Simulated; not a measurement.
# Pb4O2F2Br3, PBE: a self-consistent calculation at fixed positions

Program: an electronic-structure code (development build), plane waves with its own PAW datasets. The cell is a crystal's, with a point defect. It was generated, and needn't be a real material.

## Input

Lengths are in Å, energies in eV and positions fractional. Keys for the starting density, mixing and convergence are left out.

```yaml
crystal:
  lattice:
    - [-6.044902, 0.021887, -0.055562]
    - [0.021906, -5.859371, 0.083514]
    - [0.049935, 2.838244, 6.306434]
  atoms:
    - { symbol: Pb, position: [0.782404, 0.892643, 0.28382] }
    - { symbol: Pb, position: [0.222385, 0.385291, 0.282877] }
    - { symbol: Pb, position: [0.779337, 0.591094, 0.709783] }
    - { symbol: Pb, position: [0.229391, 0.113126, 0.714659] }
    - { symbol: O, position: [0.990748, 0.244967, 0.503294] }
    - { symbol: O, position: [0.012482, 0.744379, 0.506844] }
    - { symbol: F, position: [0.505958, 0.239569, 0.485119] }
    - { symbol: F, position: [0.492582, 0.742851, 0.487218] }
    - { symbol: Br, position: [0.783803, 0.233586, 0.995609] }
    - { symbol: Br, position: [0.238153, 0.756662, 0.008254] }
    - { symbol: Br, position: [0.2424, 0.832467, 0.330501] }
kpoints:
  mp_grid: { grid: [3, 4, 3], shift: [0.0, 0.5, 0.5] }
magnetization:
  spin_polarized: false
scf:
  occupations: { method: fermi_dirac }
  lower_state_search: "off"
hamiltonian:
  pseudopotentials: { kind: paw }
  xc: pbe
basis:
  ecutwfc: 420
```

## Result

- Free energy: -58721.5548 eV per cell, -5338.3232 eV per atom (its zero depends on the PAW datasets)
- Energy extrapolated to zero smearing: -58721.5069 eV per cell
- Valence electrons: 103
- k-points at the start of the run: 18
- Spin: not polarised

Electrons near each atom are the smooth valence density's integral over a sphere (radii in Å: Pb 1.40, O 0.95, F 0.96, Br 1.40). The spheres may overlap, only waves up to 11 Å⁻¹ are summed, and the values aren't ionic charges.

| Atom | Electrons |
|---|---|
| Pb 1 | 11.86 |
| Pb 2 | 11.96 |
| Pb 3 | 11.84 |
| Pb 4 | 11.97 |
| O 5 | 5.59 |
| O 6 | 5.64 |
| F 7 | 6.67 |
| F 8 | 6.73 |
| Br 9 | 6.06 |
| Br 10 | 6.44 |
| Br 11 | 7.05 |

Long-wave Fourier components of the smooth valence density, as its integral over the cell times exp(-iG·r), in electrons:

| h k l | d, Å | Re | Im |
|---|---|---|---|
| 0 0 1 | 6.345 | -26.3 | -5.98 |
| 1 0 0 | 6.044 | 7.87 | -5.90 |
| 0 1 0 | 5.377 | 2.89 | 2.81 |
| 0 1 -1 | 5.261 | -5.15 | 1.31 |
| 1 0 -1 | 4.418 | 5.84 | 1.42 |
| 1 0 1 | 4.336 | -2.63 | 2.59 |
| 1 -1 0 | 4.046 | 9.78 | -2.34 |
| 1 1 0 | 3.989 | -10.1 | -2.65 |
| 1 1 -1 | 3.971 | -15.9 | 4.30 |
| 1 -1 1 | 3.966 | 16.2 | 4.10 |
| 0 1 1 | 3.477 | 3.24 | -3.81 |
| 0 1 -2 | 3.384 | 1.62 | -2.79 |
| 0 0 2 | 3.173 | -3.37 | 3.12 |
| 1 -1 -1 | 3.039 | -28.5 | 0.86 |

This state isn't known to be the ground state.
